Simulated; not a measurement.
# Cd, HSE06: a self-consistent calculation at fixed positions

Program: an electronic-structure code (development build), plane waves with its own PAW datasets. The cell is a known structure type with other elements put in, at an estimated volume. It was generated, and needn't be a real material.

## Input

Lengths are in Å, energies in eV and positions fractional. Keys for the starting density, mixing and convergence are left out.

```yaml
crystal:
  lattice:
    - [1.704053, 0.983837, 2.195853]
    - [-1.704053, 0.983837, 2.195853]
    - [0.0, -1.967674, 2.195853]
  atoms:
    - { symbol: Cd, position: [0.0, 0.0, 0.0] }
kpoints:
  mp_grid: { grid: [4, 4, 4], shift: [0, 0, 0] }
magnetization:
  spin_polarized: false
scf:
  occupations: { method: fermi_dirac }
hamiltonian:
  pseudopotentials: { kind: paw }
  xc: hse06
basis:
  ecutwfc: 420
```

## Result

The hybrid ran on the mesh above. Its free energy and density were then corrected to a 7×7×7 mesh, by adding the change that a PBE run showed between the two meshes.

- Free energy: -8258.0822 eV per cell, -8258.0822 eV per atom (its zero depends on the PAW datasets)
- Valence electrons: 20
- k-points at the start of the run: 13
- Spin: not polarised

Electrons near each atom are the smooth valence density's integral over a sphere (radii in Å: Cd 1.40). The spheres may overlap, only waves up to 11 Å⁻¹ are summed, and the values aren't ionic charges.

| Atom | Electrons |
|---|---|
| Cd 1 | 18.75 |

Long-wave Fourier components of the smooth valence density, as its integral over the cell times exp(-iG·r), in electrons:

| h k l | d, Å | Re | Im |
|---|---|---|---|
| 0 0 1 | 2.693 | 12.4 | 0.00 |
| 0 1 0 | 2.693 | 12.4 | 0.00 |
| 1 0 0 | 2.693 | 12.4 | 0.00 |
| 1 1 0 | 2.198 | 10.3 | 0.00 |
| 0 1 1 | 2.198 | 10.3 | 0.00 |
| 1 0 1 | 2.198 | 10.3 | 0.00 |
| 1 1 1 | 2.196 | 10.3 | 0.00 |
| 0 1 -1 | 1.704 | 7.39 | 0.00 |
| 1 0 -1 | 1.704 | 7.39 | 0.00 |
| 1 -1 0 | 1.704 | 7.39 | 0.00 |
| 1 1 -1 | 1.440 | 5.39 | 0.00 |
| 1 -1 1 | 1.440 | 5.39 | 0.00 |
| 1 -1 -1 | 1.440 | 5.39 | 0.00 |
| 1 1 2 | 1.438 | 5.39 | 0.00 |

This state isn't known to be the ground state.
